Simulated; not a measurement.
# Ti2Be4, r2SCAN: a self-consistent calculation at fixed positions

Program: an electronic-structure code (development build), plane waves with its own PAW datasets. The cell is a known structure type with other elements put in, at an estimated volume. It was generated, and needn't be a real material.

## Input

Lengths are in Å, energies in eV and positions fractional. Keys for the starting density, mixing and convergence are left out.

```yaml
crystal:
  lattice:
    - [4.6353399, 0.0, 0.0]
    - [0.0, 4.6353399, 0.0]
    - [0.0, 0.0, 3.13675672]
  atoms:
    - { symbol: Ti, position: [0.0, 0.0, 0.0] }
    - { symbol: Ti, position: [0.5, 0.5, 0.5] }
    - { symbol: Be, position: [0.3052, 0.3052, 0.0] }
    - { symbol: Be, position: [0.1948, 0.8052, 0.5] }
    - { symbol: Be, position: [0.6948, 0.6948, 0.0] }
    - { symbol: Be, position: [0.8052, 0.1948, 0.5] }
kpoints:
  mp_grid: { grid: [4, 4, 6], shift: [0.0, 0.0, 0.0] }
magnetization:
  spin_polarized: false
scf:
  occupations: { method: fermi_dirac }
  lower_state_search: "off"
hamiltonian:
  pseudopotentials: { kind: paw }
  xc: r2scan
basis:
  ecutwfc: 500
```

## Result

- Free energy: -5367.9799 eV per cell, -894.6633 eV per atom (its zero depends on the PAW datasets)
- Energy extrapolated to zero smearing: -5367.9093 eV per cell
- Valence electrons: 32
- k-points at the start of the run: 24
- Spin: not polarised

Electrons near each atom are the smooth valence density's integral over a sphere (radii in Å: Ti 1.40, Be 1.31). The spheres may overlap, only waves up to 11 Å⁻¹ are summed, and the values aren't ionic charges.

| Atom | Electrons |
|---|---|
| Ti 1 | 11.88 |
| Ti 2 | 11.88 |
| Be 3 | 2.61 |
| Be 4 | 2.61 |
| Be 5 | 2.61 |
| Be 6 | 2.61 |

Long-wave Fourier components of the smooth valence density, as its integral over the cell times exp(-iG·r), in electrons:

| h k l | d, Å | Re | Im |
|---|---|---|---|
| 1 1 0 | 3.278 | 16.3 | 0.00 |
| 1 -1 0 | 3.278 | 16.3 | 0.00 |
| 0 1 1 | 2.598 | 12.3 | 0.00 |
| 0 1 -1 | 2.598 | 12.3 | 0.00 |
| 1 0 1 | 2.598 | 12.3 | 0.00 |
| 1 0 -1 | 2.598 | 12.3 | 0.00 |
| 0 2 0 | 2.318 | 11.1 | 0.00 |
| 2 0 0 | 2.318 | 11.1 | 0.00 |
| 1 1 1 | 2.266 | -0.64 | 0.00 |
| 1 1 -1 | 2.266 | -0.64 | 0.00 |
| 1 -1 1 | 2.266 | 0.64 | 0.00 |
| 1 -1 -1 | 2.266 | 0.64 | 0.00 |
| 1 2 0 | 2.073 | 0.03 | 0.00 |
| 1 -2 0 | 2.073 | -0.03 | 0.00 |

This state isn't known to be the ground state.
